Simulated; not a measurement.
# Tb2Rh2, PBE +U: a self-consistent calculation at fixed positions

Program: an electronic-structure code (development build), plane waves with its own PAW datasets. The cell matches entry 2310184 of the Crystallography Open Database, at 0.992 times its volume per atom.

## Input

Lengths are in Å, energies in eV and positions fractional. Keys for the starting density, mixing and convergence are left out.

```yaml
crystal:
  lattice:
    - [3.40796719, 0.0, 0.0]
    - [0.0, 3.40796719, 0.0]
    - [0.0, 0.0, 6.81593437]
  atoms:
    - { symbol: Tb, position: [0.5, 0.5, 0.25], spin: 6.0 }
    - { symbol: Tb, position: [0.5, 0.5, 0.75], spin: 6.0 }
    - { symbol: Rh, position: [0.0, 0.0, 0.0], spin: 1.0 }
    - { symbol: Rh, position: [0.0, 0.0, 0.5], spin: 1.0 }
kpoints:
  mp_grid: { grid: [5, 5, 3], shift: [0.5, 0.5, 0.0] }
magnetization:
  spin_polarized: true
scf:
  occupations: { method: fermi_dirac }
hamiltonian:
  pseudopotentials: { kind: paw }
  xc: pbe
  hubbard:
    projectors: all-electron-ortho-atomic
    sites: [{ species: Tb, l: f, u_eff: 2.05 }]
basis:
  ecutwfc: 420
```

## Result

- Free energy: -32695.7205 eV per cell, -8173.9301 eV per atom (its zero depends on the PAW datasets)
- Energy extrapolated to zero smearing: -32695.6489 eV per cell
- Valence electrons: 72
- k-points at the start of the run: 38 (the crystal's symmetry wasn't imposed)
- Spin: collinear
- Total spin moment of the cell: about 12.2 μB

Electrons near each atom are the smooth valence density's integral over a sphere (radii in Å: Tb 1.40, Rh 1.40). The spheres may overlap, only waves up to 11 Å⁻¹ are summed, and the values aren't ionic charges. The spin moments are the program's own, from other spheres that don't overlap.

| Atom | Electrons | Spin moment, μB |
|---|---|---|
| Tb 1 | 16.89 | 6.01 |
| Tb 2 | 16.89 | 6.01 |
| Rh 3 | 16.25 | -0.01 |
| Rh 4 | 16.25 | -0.01 |

Long-wave Fourier components of the smooth valence density, as its integral over the cell times exp(-iG·r), in electrons:

| h k l | d, Å | Re | Im |
|---|---|---|---|
| 0 1 0 | 3.408 | -1.53 | 0.00 |
| 1 0 0 | 3.408 | -1.53 | 0.00 |
| 0 0 2 | 3.408 | -1.52 | 0.00 |
| 1 1 0 | 2.410 | 36.1 | 0.00 |
| 1 -1 0 | 2.410 | 36.0 | 0.00 |
| 0 1 2 | 2.410 | 36.0 | 0.00 |
| 0 1 -2 | 2.410 | 36.0 | 0.00 |
| 1 0 2 | 2.410 | 36.0 | 0.00 |
| 1 0 -2 | 2.410 | 36.0 | 0.00 |
| 1 1 2 | 1.968 | -1.99 | 0.00 |
| 1 1 -2 | 1.968 | -1.99 | 0.00 |
| 1 -1 2 | 1.968 | -2.03 | 0.00 |
| 1 -1 -2 | 1.968 | -1.99 | 0.00 |
| 0 2 0 | 1.704 | 21.8 | 0.00 |

This state isn't known to be the ground state. An open f shell has many self-consistent states, and a run often ends in a higher one.
